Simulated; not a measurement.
# N2As2Ni6, r2SCAN: a self-consistent calculation at fixed positions

Program: an electronic-structure code (development build), plane waves with its own PAW datasets. The cell is a known structure type with other elements put in, at an estimated volume. It was generated, and needn't be a real material.

## Input

Lengths are in Å, energies in eV and positions fractional. Keys for the starting density, mixing and convergence are left out.

```yaml
crystal:
  lattice:
    - [0.0, 5.19807215, 0.0]
    - [5.19807215, 0.0, 0.0]
    - [2.59903558, 2.59903558, -3.9111616]
  atoms:
    - { symbol: "N", position: [0.0, 0.0, 0.0] }
    - { symbol: "N", position: [0.5, 0.5, 0.0] }
    - { symbol: As, position: [0.75, 0.25, 0.5] }
    - { symbol: As, position: [0.25, 0.75, 0.5] }
    - { symbol: Ni, position: [0.685, 0.185, 0.0] }
    - { symbol: Ni, position: [0.185, 0.315, 0.0] }
    - { symbol: Ni, position: [0.315, 0.815, 0.0] }
    - { symbol: Ni, position: [0.815, 0.685, 0.0] }
    - { symbol: Ni, position: [0.25, 0.25, 0.5] }
    - { symbol: Ni, position: [0.75, 0.75, 0.5] }
kpoints:
  mp_grid: { grid: [4, 4, 5], shift: [0.5, 0.5, 0.5] }
magnetization:
  spin_polarized: false
scf:
  occupations: { method: fermi_dirac }
  lower_state_search: "off"
hamiltonian:
  pseudopotentials: { kind: paw }
  xc: r2scan
basis:
  ecutwfc: 500
```

## Result

- Free energy: -45570.3288 eV per cell, -4557.0329 eV per atom (its zero depends on the PAW datasets)
- Energy extrapolated to zero smearing: -45570.2520 eV per cell
- Valence electrons: 148
- k-points at the start of the run: 26
- Spin: not polarised

Electrons near each atom are the smooth valence density's integral over a sphere (radii in Å: N 1.02, As 1.40, Ni 1.38). The spheres may overlap, only waves up to 11 Å⁻¹ are summed, and the values aren't ionic charges.

| Atom | Electrons |
|---|---|
| N 1 | 5.12 |
| N 2 | 5.12 |
| As 3 | 14.41 |
| As 4 | 14.41 |
| Ni 5 | 18.38 |
| Ni 6 | 18.38 |
| Ni 7 | 18.38 |
| Ni 8 | 18.38 |
| Ni 9 | 18.11 |
| Ni 10 | 18.11 |

Long-wave Fourier components of the smooth valence density, as its integral over the cell times exp(-iG·r), in electrons:

| h k l | d, Å | Re | Im |
|---|---|---|---|
| 0 0 1 | 3.911 | 14.8 | 0.00 |
| 1 1 1 | 3.676 | 5.26 | 0.00 |
| 1 -1 0 | 3.676 | 5.26 | 0.00 |
| 1 1 2 | 2.678 | -9.32 | 0.00 |
| 1 1 0 | 2.678 | -9.32 | 0.00 |
| 1 -1 1 | 2.678 | -9.32 | 0.00 |
| 1 -1 -1 | 2.678 | -9.32 | 0.00 |
| 0 2 1 | 2.599 | 14.7 | 0.00 |
| 2 0 1 | 2.599 | 14.7 | 0.00 |
| 1 2 2 | 2.228 | 30.7 | 0.00 |
| 2 1 2 | 2.228 | -30.7 | 0.00 |
| 1 -2 0 | 2.228 | -30.7 | 0.00 |
| 1 -2 -1 | 2.228 | -30.7 | 0.00 |
| 2 -1 0 | 2.228 | 30.7 | 0.00 |

This state isn't known to be the ground state.
